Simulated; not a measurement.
# B2Cl6, PBE: a self-consistent calculation at fixed positions

Program: an electronic-structure code (development build), plane waves with its own PAW datasets. The cell is a known structure type with other elements put in, at an estimated volume. It was generated, and needn't be a real material.

## Input

Lengths are in Å, energies in eV and positions fractional. Keys for the starting density, mixing and convergence are left out.

```yaml
crystal:
  lattice:
    - [0.0, -3.382517, 4.984923]
    - [2.74101, -1.981973, -4.984923]
    - [3.878967, 1.981973, 4.984923]
  atoms:
    - { symbol: B, position: [0.0, 0.0, 0.0] }
    - { symbol: B, position: [0.5, 0.5, 0.5] }
    - { symbol: Cl, position: [0.417, 0.917, 0.75] }
    - { symbol: Cl, position: [0.083, 0.25, 0.75] }
    - { symbol: Cl, position: [0.75, 0.583, 0.75] }
    - { symbol: Cl, position: [0.583, 0.083, 0.25] }
    - { symbol: Cl, position: [0.917, 0.75, 0.25] }
    - { symbol: Cl, position: [0.25, 0.417, 0.25] }
kpoints:
  mp_grid: { grid: [4, 4, 3], shift: [0.5, 0.5, 0.5] }
magnetization:
  spin_polarized: false
scf:
  occupations: { method: gaussian, width: 0.0108 }
  lower_state_search: "off"
hamiltonian:
  pseudopotentials: { kind: paw }
  xc: pbe
basis:
  ecutwfc: 420
```

## Result

- Free energy: -6785.2757 eV per cell, -848.1595 eV per atom (its zero depends on the PAW datasets)
- Energy extrapolated to zero smearing: -6785.2757 eV per cell
- Valence electrons: 48
- k-points at the start of the run: 16
- Spin: not polarised

Electrons near each atom are the smooth valence density's integral over a sphere (radii in Å: B 1.15, Cl 1.28). The spheres may overlap, only waves up to 11 Å⁻¹ are summed, and the values aren't ionic charges.

| Atom | Electrons |
|---|---|
| B 1 | 1.85 |
| B 2 | 1.85 |
| Cl 3 | 6.02 |
| Cl 4 | 6.02 |
| Cl 5 | 6.02 |
| Cl 6 | 6.02 |
| Cl 7 | 6.02 |
| Cl 8 | 6.02 |

Long-wave Fourier components of the smooth valence density, as its integral over the cell times exp(-iG·r), in electrons:

| h k l | d, Å | Re | Im |
|---|---|---|---|
| 1 0 1 | 4.439 | 3.39 | 0.00 |
| 0 1 -1 | 4.439 | 3.39 | 0.00 |
| 1 -1 0 | 4.439 | 3.39 | 0.00 |
| 1 0 -1 | 3.283 | 2.21 | 0.00 |
| 0 1 1 | 3.283 | 2.21 | 0.00 |
| 1 -1 2 | 3.283 | 2.21 | 0.00 |
| 1 1 0 | 3.012 | -8.26 | 0.00 |
| 2 -1 1 | 3.012 | -8.26 | 0.00 |
| 1 -2 1 | 3.012 | -8.26 | 0.00 |
| 0 0 2 | 2.816 | -16.8 | 0.00 |
| 1 1 1 | 2.656 | 14.7 | 0.00 |
| 1 1 -1 | 2.656 | -14.7 | 0.00 |
| 2 -1 0 | 2.656 | 14.7 | 0.00 |
| 1 -2 0 | 2.656 | -14.7 | 0.00 |

This state isn't known to be the ground state.
